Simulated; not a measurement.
# Zn2Si2F8Ag4, r2SCAN: a self-consistent calculation at fixed positions

Program: an electronic-structure code (development build), plane waves with its own PAW datasets. The cell is a known structure type with other elements put in, at an estimated volume. It was generated, and needn't be a real material.

## Input

Lengths are in Å, energies in eV and positions fractional. Keys for the starting density, mixing and convergence are left out.

```yaml
crystal:
  lattice:
    - [7.21086, 0.0, 0.0]
    - [0.0, 5.684038, 0.0]
    - [0.042842, 0.0, 5.604455]
  atoms:
    - { symbol: Zn, position: [0.0, 0.192, 0.001] }
    - { symbol: Zn, position: [0.5, 0.808, 0.501] }
    - { symbol: Si, position: [0.252, 0.698, 0.022] }
    - { symbol: Si, position: [0.752, 0.302, 0.522] }
    - { symbol: F, position: [0.712, 0.587, 0.429] }
    - { symbol: F, position: [0.212, 0.413, 0.929] }
    - { symbol: Ag, position: [0.5, 0.198, 0.001] }
    - { symbol: Ag, position: [0.0, 0.802, 0.501] }
    - { symbol: F, position: [0.299, 0.705, 0.303] }
    - { symbol: F, position: [0.799, 0.295, 0.803] }
    - { symbol: Ag, position: [0.75, 0.7, 0.0] }
    - { symbol: Ag, position: [0.25, 0.3, 0.5] }
    - { symbol: F, position: [0.95, 0.212, 0.352] }
    - { symbol: F, position: [0.45, 0.788, 0.852] }
    - { symbol: F, position: [0.566, 0.15, 0.44] }
    - { symbol: F, position: [0.066, 0.85, 0.94] }
kpoints:
  mp_grid: { grid: [3, 3, 3], shift: [0.5, 0.5, 0.0] }
magnetization:
  spin_polarized: false
scf:
  occupations: { method: fermi_dirac, width: 0.063 }
  lower_state_search: "off"
hamiltonian:
  pseudopotentials: { kind: paw }
  xc: r2scan
basis:
  ecutwfc: 500
```

## Result

- Free energy: -44814.1136 eV per cell, -2800.8821 eV per atom (its zero depends on the PAW datasets)
- Energy extrapolated to zero smearing: -44814.0877 eV per cell
- Valence electrons: 164
- k-points at the start of the run: 10
- Spin: not polarised

Electrons near each atom are the smooth valence density's integral over a sphere (radii in Å: Zn 1.40, Si 1.40, F 0.96, Ag 1.40). The spheres may overlap, only waves up to 11 Å⁻¹ are summed, and the values aren't ionic charges.

| Atom | Electrons |
|---|---|
| Zn 1 | 11.47 |
| Zn 2 | 11.47 |
| Si 3 | 6.08 |
| Si 4 | 6.08 |
| F 5 | 6.80 |
| F 6 | 6.80 |
| Ag 7 | 17.95 |
| Ag 8 | 17.95 |
| F 9 | 6.87 |
| F 10 | 6.87 |
| Ag 11 | 17.96 |
| Ag 12 | 17.96 |
| F 13 | 6.78 |
| F 14 | 6.78 |
| F 15 | 6.83 |
| F 16 | 6.83 |

Long-wave Fourier components of the smooth valence density, as its integral over the cell times exp(-iG·r), in electrons:

| h k l | d, Å | Re | Im |
|---|---|---|---|
| 0 1 0 | 5.684 | 2.37 | 0.00 |
| 1 1 0 | 4.464 | -13.3 | 3.72 |
| 1 -1 0 | 4.464 | 13.3 | -3.72 |
| 1 0 1 | 4.441 | -5.77 | 13.1 |
| 1 0 -1 | 4.409 | -2.66 | 13.9 |
| 0 1 1 | 3.991 | 0.76 | -7.98 |
| 0 1 -1 | 3.991 | -0.76 | -7.98 |
| 2 0 0 | 3.605 | 13.0 | -0.27 |
| 1 1 1 | 3.500 | -0.18 | -4.94 |
| 1 -1 1 | 3.500 | -0.18 | -4.94 |
| 1 1 -1 | 3.484 | -1.26 | -1.57 |
| 1 -1 -1 | 3.484 | -1.26 | -1.57 |
| 2 1 0 | 3.045 | 39.6 | -0.67 |
| 2 -1 0 | 3.045 | 39.6 | -0.67 |

This state isn't known to be the ground state.
